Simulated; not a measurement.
# Ti2Sb2, PBE +U: a self-consistent calculation at fixed positions

Program: an electronic-structure code (development build), plane waves with its own PAW datasets. The cell is a known structure type with other elements put in, at an estimated volume. It was generated, and needn't be a real material.

## Input

Lengths are in Å, energies in eV and positions fractional. Keys for the starting density, mixing and convergence are left out.

```yaml
crystal:
  lattice:
    - [5.68936085, 2.84468042, 2.84468042]
    - [2.84468042, 5.68936085, 2.84468042]
    - [2.84468042, 2.84468042, 5.68936085]
  symmetry: { detect: false, time_reversal: true }
  atoms:
    - { symbol: Ti, position: [0.0, 0.0, 0.0], spin: 1.0 }
    - { symbol: Ti, position: [0.5, 0.5, 0.5], spin: -1.0 }
    - { symbol: Sb, position: [0.25, 0.25, 0.25] }
    - { symbol: Sb, position: [0.75, 0.75, 0.75] }
kpoints:
  mp_grid: { grid: [5, 5, 5], shift: [0.0, 0.0, 0.0] }
magnetization:
  spin_polarized: true
scf:
  occupations: { method: fermi_dirac }
hamiltonian:
  pseudopotentials: { kind: paw }
  xc: pbe
  hubbard:
    projectors: all-electron-ortho-atomic
    sites: [{ species: Ti, l: d, u_eff: 1.81 }]
basis:
  ecutwfc: 420
```

## Result

- Free energy: -17966.2123 eV per cell, -4491.5531 eV per atom (its zero depends on the PAW datasets)
- Energy extrapolated to zero smearing: -17966.1898 eV per cell
- Valence electrons: 54
- k-points at the start of the run: 63
- Spin: collinear
- Total spin moment of the cell: about -0.1 μB

Electrons near each atom are the smooth valence density's integral over a sphere (radii in Å: Ti 1.40, Sb 1.40). The spheres may overlap, only waves up to 11 Å⁻¹ are summed, and the values aren't ionic charges. The spin moments are the program's own, from other spheres that don't overlap.

| Atom | Electrons | Spin moment, μB |
|---|---|---|
| Ti 1 | 10.69 | 0.93 |
| Ti 2 | 10.70 | -1.05 |
| Sb 3 | 13.35 | 0.00 |
| Sb 4 | 13.35 | 0.00 |

Long-wave Fourier components of the smooth valence density, as the integral over the cell of the density times exp(-iG·r), in electrons:

| h k l | d, Å | Re | Im |
|---|---|---|---|
| 0 0 1 | 3.431 | 0.02 | 0.00 |
| 0 1 0 | 3.431 | 0.03 | 0.00 |
| 1 0 0 | 3.431 | 0.03 | 0.00 |
| 1 0 1 | 3.285 | -3.67 | 0.00 |
| 1 1 0 | 3.285 | -3.62 | 0.00 |
| 0 1 1 | 3.285 | -3.67 | 0.00 |
| 2 2 2 | 3.285 | -3.69 | 0.00 |
| 1 1 2 | 2.845 | 30.8 | 0.00 |
| 1 2 1 | 2.845 | 30.8 | 0.00 |
| 2 1 1 | 2.845 | 30.8 | 0.00 |
| 2 1 2 | 2.611 | -0.02 | 0.00 |
| 2 2 1 | 2.611 | -0.13 | 0.00 |
| 1 2 2 | 2.611 | -0.02 | 0.00 |
| 2 3 2 | 2.190 | -0.11 | 0.00 |

This state isn't known to be the ground state.
